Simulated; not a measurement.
# Cu4F2Cl4, r2SCAN: a self-consistent calculation at fixed positions

Program: an electronic-structure code (development build), plane waves with its own PAW datasets. The cell is a known structure type with other elements put in, at an estimated volume. It was generated, and needn't be a real material.

## Input

Lengths are in Å, energies in eV and positions fractional. Keys for the starting density, mixing and convergence are left out.

```yaml
crystal:
  lattice:
    - [0.0, 4.788367, 3.720795]
    - [0.0, -4.788367, 3.720795]
    - [4.836236, 0.0, -3.720795]
  atoms:
    - { symbol: Cu, position: [0.0, 0.0, 0.0] }
    - { symbol: Cu, position: [0.5, 0.0, 0.5] }
    - { symbol: Cu, position: [0.5, 0.0, 0.0] }
    - { symbol: Cu, position: [0.5, 0.5, 0.5] }
    - { symbol: F, position: [0.375, 0.125, 0.25] }
    - { symbol: F, position: [0.625, 0.875, 0.75] }
    - { symbol: Cl, position: [0.074, 0.824, 0.648] }
    - { symbol: Cl, position: [0.676, 0.426, 0.852] }
    - { symbol: Cl, position: [0.926, 0.176, 0.352] }
    - { symbol: Cl, position: [0.324, 0.574, 0.148] }
kpoints:
  mp_grid: { grid: [4, 4, 4], shift: [0.5, 0.5, 0.5] }
magnetization:
  spin_polarized: false
scf:
  occupations: { method: fermi_dirac }
  lower_state_search: "off"
hamiltonian:
  pseudopotentials: { kind: paw }
  xc: r2scan
basis:
  ecutwfc: 500
```

## Result

- Free energy: -32480.9452 eV per cell, -3248.0945 eV per atom (its zero depends on the PAW datasets)
- Energy extrapolated to zero smearing: -32480.8011 eV per cell
- Valence electrons: 118
- k-points at the start of the run: 15
- Spin: not polarised

Electrons near each atom are the smooth valence density's integral over a sphere (radii in Å: Cu 1.40, F 0.96, Cl 1.28). The spheres may overlap, only waves up to 11 Å⁻¹ are summed, and the values aren't ionic charges.

| Atom | Electrons |
|---|---|
| Cu 1 | 18.75 |
| Cu 2 | 18.75 |
| Cu 3 | 18.75 |
| Cu 4 | 18.75 |
| F 5 | 6.82 |
| F 6 | 6.82 |
| Cl 7 | 6.27 |
| Cl 8 | 6.27 |
| Cl 9 | 6.27 |
| Cl 10 | 6.27 |

Long-wave Fourier components of the smooth valence density, as its integral over the cell times exp(-iG·r), in electrons:

| h k l | d, Å | Re | Im |
|---|---|---|---|
| 0 1 0 | 5.022 | 38.0 | 0.00 |
| 0 1 -1 | 5.022 | 38.0 | 0.00 |
| 1 0 0 | 5.022 | -38.0 | 0.00 |
| 1 0 -1 | 5.022 | 38.0 | 0.00 |
| 1 -1 1 | 3.403 | 1.84 | 0.00 |
| 1 -1 -1 | 3.403 | -1.84 | 0.00 |
| 1 1 0 | 2.949 | 0.27 | 0.00 |
| 1 1 -2 | 2.949 | -0.27 | 0.00 |
| 0 2 -1 | 2.938 | 24.3 | 0.00 |
| 2 0 -1 | 2.938 | -24.3 | 0.00 |
| 0 1 1 | 2.827 | 13.6 | 0.00 |
| 0 1 -2 | 2.827 | 13.6 | 0.00 |
| 1 0 1 | 2.827 | 13.6 | 0.00 |
| 1 0 -2 | 2.827 | -13.6 | 0.00 |

This state isn't known to be the ground state.
